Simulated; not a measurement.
# Cu2Y2B2, a composed functional: a self-consistent calculation at fixed positions

Program: an electronic-structure code (development build), plane waves with its own PAW datasets. The cell is a known structure type with other elements put in, then strained and with its atoms displaced. It was generated, and needn't be a real material.

## Input

Lengths are in Å, energies in eV and positions fractional. Keys for the starting density, mixing and convergence are left out.

```yaml
crystal:
  lattice:
    - [3.890038, 0.011545, -0.062733]
    - [-1.93502, 3.378281, 0.102001]
    - [-0.112668, 0.146485, 7.187127]
  atoms:
    - { symbol: Cu, position: [0.309179, 0.655315, 0.245615] }
    - { symbol: Cu, position: [0.64089, 0.302767, 0.747348] }
    - { symbol: "Y", position: [0.01067, 0.027965, 0.997691] }
    - { symbol: "Y", position: [0.992779, 0.00671, 0.493287] }
    - { symbol: B, position: [0.327298, 0.653731, 0.737994] }
    - { symbol: B, position: [0.677191, 0.329455, 0.2456] }
kpoints:
  mp_grid: { grid: [3, 3, 2], shift: [0, 0, 0] }
magnetization:
  spin_polarized: false
scf:
  occupations: { method: fermi_dirac }
hamiltonian:
  pseudopotentials: { kind: paw }
  xc:
    exchange: pbe
    correlation: pbe
    exx: [{ coeff: 0.168, omega: 0.899 }, { coeff: 0.054 }]
basis:
  ecutwfc: 420
```

## Result

The hybrid ran on the mesh above. Its free energy and density were then corrected to a 5×5×3 mesh, by adding the change that a PBE run showed between the two meshes.

- Free energy: -21261.8372 eV per cell, -3543.6395 eV per atom (its zero depends on the PAW datasets)
- Valence electrons: 66
- k-points at the start of the run: 10
- Spin: not polarised

Electrons near each atom are the smooth valence density's integral over a sphere (radii in Å: Cu 1.40, Y 1.40, B 1.15). The spheres may overlap, only waves up to 11 Å⁻¹ are summed, and the values aren't ionic charges.

| Atom | Electrons |
|---|---|
| Cu 1 | 18.85 |
| Cu 2 | 18.82 |
| Y 3 | 8.88 |
| Y 4 | 8.88 |
| B 5 | 2.57 |
| B 6 | 2.60 |

Long-wave Fourier components of the smooth valence density, as its integral over the cell times exp(-iG·r), in electrons:

| h k l | d, Å | Re | Im |
|---|---|---|---|
| 0 0 1 | 7.180 | 0.07 | -0.27 |
| 0 0 2 | 3.590 | -22.3 | -1.04 |
| 0 1 0 | 3.382 | -3.49 | -3.22 |
| 1 0 0 | 3.381 | -4.86 | -2.53 |
| 1 -1 0 | 3.361 | -6.66 | 0.87 |
| 0 1 1 | 3.110 | 23.6 | 2.92 |
| 1 -1 -1 | 3.102 | -22.3 | -0.14 |
| 1 0 -1 | 3.067 | 22.5 | 3.14 |
| 1 0 1 | 3.051 | -22.4 | -5.19 |
| 0 1 -1 | 3.012 | -23.7 | -3.43 |
| 1 -1 1 | 2.989 | 21.9 | 1.16 |
| 1 -1 -2 | 2.515 | 23.5 | -0.09 |
| 0 1 2 | 2.514 | 21.3 | 1.89 |
| 1 0 -2 | 2.470 | 22.4 | 0.88 |

This state isn't known to be the ground state.
